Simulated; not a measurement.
# Pt2Al2Ca3, r2SCAN: a self-consistent calculation at fixed positions

Program: an electronic-structure code (development build), plane waves with its own PAW datasets. The cell is a known structure type with other elements put in, then strained and with its atoms displaced. It was generated, and needn't be a real material.

## Input

Lengths are in Å, energies in eV and positions fractional. Keys for the starting density, mixing and convergence are left out.

```yaml
crystal:
  lattice:
    - [-0.119973, 0.049121, 4.603623]
    - [4.163029, 0.044523, -0.108349]
    - [2.240195, 9.283472, -2.25765]
  atoms:
    - { symbol: Pt, position: [0.300862, 0.655886, 0.710154] }
    - { symbol: Pt, position: [0.65899, 0.366519, 0.283048] }
    - { symbol: Al, position: [0.433468, 0.076517, 0.871628] }
    - { symbol: Al, position: [0.562755, 0.912829, 0.134874] }
    - { symbol: Ca, position: [0.009877, 0.490122, 0.995776] }
    - { symbol: Ca, position: [0.197835, 0.797183, 0.362268] }
    - { symbol: Ca, position: [0.857326, 0.192064, 0.632113] }
kpoints:
  mp_grid: { grid: [4, 5, 2], shift: [0.5, 0.0, 0.0] }
magnetization:
  spin_polarized: false
scf:
  occupations: { method: fermi_dirac }
  lower_state_search: "off"
hamiltonian:
  pseudopotentials: { kind: paw }
  xc: r2scan
basis:
  ecutwfc: 500
```

## Result

- Free energy: -31624.1599 eV per cell, -4517.7371 eV per atom (its zero depends on the PAW datasets)
- Energy extrapolated to zero smearing: -31624.0880 eV per cell
- Valence electrons: 72
- k-points at the start of the run: 20
- Spin: not polarised

Electrons near each atom are the smooth valence density's integral over a sphere (radii in Å: Pt 1.40, Al 1.40, Ca 1.40). The spheres may overlap, only waves up to 11 Å⁻¹ are summed, and the values aren't ionic charges.

| Atom | Electrons |
|---|---|
| Pt 1 | 16.99 |
| Pt 2 | 17.02 |
| Al 3 | 2.18 |
| Al 4 | 2.30 |
| Ca 5 | 8.35 |
| Ca 6 | 8.38 |
| Ca 7 | 8.42 |

Long-wave Fourier components of the smooth valence density, as its integral over the cell times exp(-iG·r), in electrons:

| h k l | d, Å | Re | Im |
|---|---|---|---|
| 0 0 1 | 9.283 | -7.24 | -0.20 |
| 0 0 2 | 4.641 | -20.7 | -0.79 |
| 1 0 0 | 4.486 | -0.75 | -3.29 |
| 1 0 -1 | 4.440 | -12.8 | -4.06 |
| 0 1 1 | 4.077 | -14.7 | 0.63 |
| 0 1 0 | 4.038 | -16.9 | 0.99 |
| 1 0 1 | 3.731 | 18.3 | 5.53 |
| 1 0 -2 | 3.652 | 14.1 | 3.41 |
| 0 1 2 | 3.487 | 4.61 | -2.21 |
| 0 1 -1 | 3.416 | 4.87 | -2.44 |
| 1 -1 -1 | 3.168 | 26.3 | 2.21 |
| 0 0 3 | 3.094 | 28.6 | 1.93 |
| 1 1 0 | 3.007 | 25.6 | -0.38 |
| 1 -1 -2 | 2.999 | -13.1 | 2.68 |

This state isn't known to be the ground state.
